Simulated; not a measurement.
# O2LiCr, ωPBEh: a self-consistent calculation at fixed positions

Program: an electronic-structure code (development build), plane waves with its own PAW datasets. The cell is strained, with displaced atoms. It was generated, and needn't be a real material.

## Input

Lengths are in Å, energies in eV and positions fractional. Keys for the starting density, mixing and convergence are left out.

```yaml
crystal:
  lattice:
    - [2.832315, -0.000795, -0.001879]
    - [-1.416846, 2.453564, -0.003131]
    - [-0.002657, -1.643236, 4.656784]
  atoms:
    - { symbol: O, position: [0.189122, 0.460193, 0.729273], spin: 0.0 }
    - { symbol: O, position: [0.792769, 0.481165, 0.280975], spin: 0.0 }
    - { symbol: Li, position: [0.005351, 0.048554, 0.031655], spin: 0.0 }
    - { symbol: Cr, position: [0.586744, 0.916923, 0.471828], spin: 3.0 }
kpoints:
  mp_grid: { grid: [7, 8, 4], shift: [0, 0, 0] }
magnetization:
  spin_polarized: true
scf:
  occupations: { method: fermi_dirac }
hamiltonian:
  pseudopotentials: { kind: paw }
  xc: wpbeh
basis:
  ecutwfc: 420
```

## Result

- Free energy: -4719.6152 eV per cell, -1179.9038 eV per atom (its zero depends on the PAW datasets)
- Energy extrapolated to zero smearing: -4719.6152 eV per cell
- Valence electrons: 29
- k-points at the start of the run: 114
- Spin: collinear
- Total spin moment of the cell: about 3.0 μB

Electrons near each atom are the smooth valence density's integral over a sphere (radii in Å: O 0.95, Li 1.40, Cr 1.40). The spheres may overlap, only waves up to 11 Å⁻¹ are summed, and the values aren't ionic charges. The spin moments are the program's own, from other spheres that don't overlap.

| Atom | Electrons | Spin moment, μB |
|---|---|---|
| O 1 | 5.83 | 0.08 |
| O 2 | 6.02 | 0.07 |
| Li 3 | 3.87 | 0.00 |
| Cr 4 | 15.28 | 2.07 |

Long-wave Fourier components of the smooth valence density, as the integral over the cell of the density times exp(-iG·r), in electrons:

| h k l | d, Å | Re | Im |
|---|---|---|---|
| 0 0 1 | 4.654 | -10.7 | -2.35 |
| 0 1 -1 | 2.417 | -5.12 | -2.76 |
| 1 -1 0 | 2.416 | -4.20 | 7.65 |
| 1 0 0 | 2.414 | -2.65 | 4.23 |
| 0 0 2 | 2.327 | 1.77 | 2.52 |
| 1 0 -1 | 2.316 | 0.12 | -5.48 |
| 1 -1 1 | 2.315 | -0.16 | -4.79 |
| 0 1 0 | 2.312 | 1.01 | 1.99 |
| 0 1 -2 | 2.010 | 13.9 | 2.72 |
| 1 -1 -1 | 2.007 | 9.60 | -6.26 |
| 1 0 1 | 2.004 | 13.1 | -2.58 |
| 1 0 -2 | 1.845 | -2.44 | 5.26 |
| 1 -1 2 | 1.844 | -0.21 | 3.30 |
| 0 1 1 | 1.840 | -2.18 | -4.40 |

This state isn't known to be the ground state. A hybrid can settle in a wrong state on a partly filled d or f shell, so these values are doubtful.
